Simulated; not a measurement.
# V2Cl3O6LuMg2, a composed functional: a self-consistent calculation at fixed positions

Program: an electronic-structure code (development build), plane waves with its own PAW datasets. The cell is a stack of two films. It was generated, and needn't be a real material.

## Input

Lengths are in Å, energies in eV and positions fractional. Keys for the starting density, mixing and convergence are left out.

```yaml
crystal:
  lattice:
    - [3.569846, -0.048298, -0.083299]
    - [-0.045112, 3.436295, -0.100633]
    - [-0.389448, -0.503724, 17.371291]
  atoms:
    - { symbol: V, position: [0.303663, 0.821917, 0.285409], spin: 2.0 }
    - { symbol: V, position: [0.829123, 0.319847, 0.179176], spin: 2.0 }
    - { symbol: Cl, position: [0.313233, 0.322787, 0.389353], spin: 0.0 }
    - { symbol: Cl, position: [0.814613, 0.812666, 0.079553], spin: 0.0 }
    - { symbol: O, position: [0.326648, 0.311215, 0.212001], spin: 0.0 }
    - { symbol: O, position: [0.817413, 0.822075, 0.255012], spin: 0.0 }
    - { symbol: Lu, position: [0.434878, 0.80369, 0.94155], spin: 0.0 }
    - { symbol: Mg, position: [0.925918, 0.299076, 0.815841], spin: 0.0 }
    - { symbol: Mg, position: [0.905128, 0.299303, 0.594453], spin: 0.0 }
    - { symbol: O, position: [0.918523, 0.795731, 0.876035], spin: 0.0 }
    - { symbol: O, position: [0.437311, 0.29887, 0.879359], spin: 0.0 }
    - { symbol: O, position: [0.916063, 0.784734, 0.534526], spin: 0.0 }
    - { symbol: O, position: [0.414133, 0.297373, 0.526059], spin: 0.0 }
    - { symbol: Cl, position: [0.431918, 0.78174, 0.699414], spin: 0.0 }
kpoints:
  mp_grid: { grid: [5, 5, 1], shift: [0.5, 0.5, 0.5] }
magnetization:
  spin_polarized: true
scf:
  occupations: { method: fermi_dirac, width: 0.0267 }
hamiltonian:
  pseudopotentials: { kind: paw }
  xc: { exchange: rpbe, correlation: lda }
basis:
  ecutwfc: 420
```

## Result

- Free energy: -31362.1778 eV per cell, -2240.1556 eV per atom (its zero depends on the PAW datasets)
- Energy extrapolated to zero smearing: -31362.1727 eV per cell
- Valence electrons: 128
- k-points at the start of the run: 13
- Spin: collinear
- Total spin moment of the cell: about 3.8 μB

Electrons near each atom are the smooth valence density's integral over a sphere (radii in Å: V 1.40, Cl 1.28, O 0.95, Lu 1.40, Mg 1.40). The spheres may overlap, only waves up to 11 Å⁻¹ are summed, and the values aren't ionic charges. The spin moments are the program's own, from other spheres that don't overlap.

| Atom | Electrons | Spin moment, μB |
|---|---|---|
| V 1 | 12.77 | 1.31 |
| V 2 | 12.81 | 1.65 |
| Cl 3 | 6.21 | -0.04 |
| Cl 4 | 6.40 | 0.01 |
| O 5 | 5.86 | -0.01 |
| O 6 | 5.86 | -0.04 |
| Lu 7 | 23.52 | 0.00 |
| Mg 8 | 9.36 | 0.00 |
| Mg 9 | 9.29 | 0.00 |
| O 10 | 5.88 | 0.00 |
| O 11 | 5.90 | 0.00 |
| O 12 | 5.43 | 0.11 |
| O 13 | 5.36 | -0.56 |
| Cl 14 | 6.27 | 0.00 |

Long-wave Fourier components of the smooth valence density, as its integral over the cell times exp(-iG·r), in electrons:

| h k l | d, Å | Re | Im |
|---|---|---|---|
| 0 0 1 | 17.335 | 18.1 | -2.97 |
| 0 0 2 | 8.667 | -4.15 | 12.1 |
| 0 0 3 | 5.778 | -12.9 | 46.9 |
| 0 0 4 | 4.334 | -0.68 | 7.89 |
| 1 0 0 | 3.566 | -7.33 | -1.56 |
| 1 0 -1 | 3.526 | -9.77 | 3.33 |
| 0 0 5 | 3.467 | -4.98 | 10.8 |
| 1 0 1 | 3.461 | -15.9 | 1.66 |
| 0 1 0 | 3.431 | 2.17 | 7.56 |
| 0 1 -1 | 3.404 | 6.78 | 18.2 |
| 1 0 -2 | 3.354 | -30.5 | 15.4 |
| 0 1 1 | 3.328 | 6.15 | 16.7 |
| 0 1 -2 | 3.257 | 18.2 | 3.92 |
| 1 0 2 | 3.245 | 7.68 | -17.8 |

This state isn't known to be the ground state.
